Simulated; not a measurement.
# GeRh2S4Cd, RPBE with spin-orbit coupling: a self-consistent calculation at fixed positions

Program: an electronic-structure code (development build), plane waves with its own PAW datasets. The cell is a known structure type with other elements put in, then strained and with its atoms displaced. It was generated, and needn't be a real material.

## Input

Lengths are in Å, energies in eV and positions fractional. Keys for the starting density, mixing and convergence are left out.

```yaml
crystal:
  lattice:
    - [0.001365, 5.488084, 4.9e-05]
    - [5.492233, 0.001365, 0.001978]
    - [2.744897, 2.744678, -5.276555]
  atoms:
    - { symbol: Ge, position: [0.552664, 0.528291, 0.99928] }
    - { symbol: Rh, position: [0.281672, 0.761714, 0.475617], spin: 1, spin_axis: [0.41903, 0.419, -0.80551] }
    - { symbol: Rh, position: [0.720738, 0.28057, 0.510139], spin: -1, spin_axis: [0.41903, 0.419, -0.80551] }
    - { symbol: S, position: [0.420891, 0.420057, 0.71899] }
    - { symbol: S, position: [0.568014, 0.138604, 0.312677] }
    - { symbol: S, position: [0.853041, 0.858898, 0.725586] }
    - { symbol: S, position: [0.124632, 0.62737, 0.2594] }
    - { symbol: Cd, position: [0.003046, 0.938012, 0.010399] }
kpoints:
  mp_grid: { grid: [4, 4, 4], shift: [0.0, 0.0, 0.0] }
magnetization:
  noncollinear: true
  spin_orbit: true
scf:
  occupations: { method: gaussian, width: 0.0121 }
hamiltonian:
  pseudopotentials: { kind: paw_fr }
  xc: rpbe
total_charge: -1
basis:
  ecutwfc: 420
```

## Result

- Free energy: -29001.0010 eV per cell, -3625.1251 eV per atom (its zero depends on the PAW datasets)
- Energy extrapolated to zero smearing: -29001.0007 eV per cell
- Valence electrons: 93
- k-points at the start of the run: 64
- Spin: spinor wavefunctions, with every site's spin moment under 0.01 μB

Electrons near each atom are the smooth valence density's integral over a sphere (radii in Å: Ge 1.40, Rh 1.40, S 1.32, Cd 1.40). The spheres may overlap, only waves up to 11 Å⁻¹ are summed, and the values aren't ionic charges.

| Atom | Electrons |
|---|---|
| Ge 1 | 13.44 |
| Rh 2 | 16.69 |
| Rh 3 | 16.87 |
| S 4 | 5.86 |
| S 5 | 5.82 |
| S 6 | 5.76 |
| S 7 | 5.81 |
| Cd 8 | 18.99 |

Long-wave Fourier components of the smooth valence density, as its integral over the cell times exp(-iG·r), in electrons:

| h k l | d, Å | Re | Im |
|---|---|---|---|
| 0 0 1 | 5.278 | -3.11 | -2.16 |
| 0 1 0 | 4.874 | 0.98 | 9.81 |
| 0 1 1 | 4.871 | 7.23 | 7.35 |
| 1 0 0 | 4.869 | -1.84 | 3.64 |
| 1 0 1 | 4.869 | 6.84 | 1.21 |
| 1 1 1 | 3.883 | -0.69 | 1.08 |
| 1 -1 0 | 3.881 | 0.73 | -12.4 |
| 1 1 0 | 3.128 | 43.3 | 7.72 |
| 1 -1 1 | 3.127 | 42.6 | 7.10 |
| 1 1 2 | 3.127 | 43.3 | -12.9 |
| 1 -1 -1 | 3.126 | 44.8 | -14.6 |
| 0 1 -1 | 2.964 | 1.99 | 8.65 |
| 1 0 -1 | 2.962 | 13.3 | 3.38 |
| 1 0 2 | 2.962 | 4.67 | 0.17 |

This state isn't known to be the ground state.
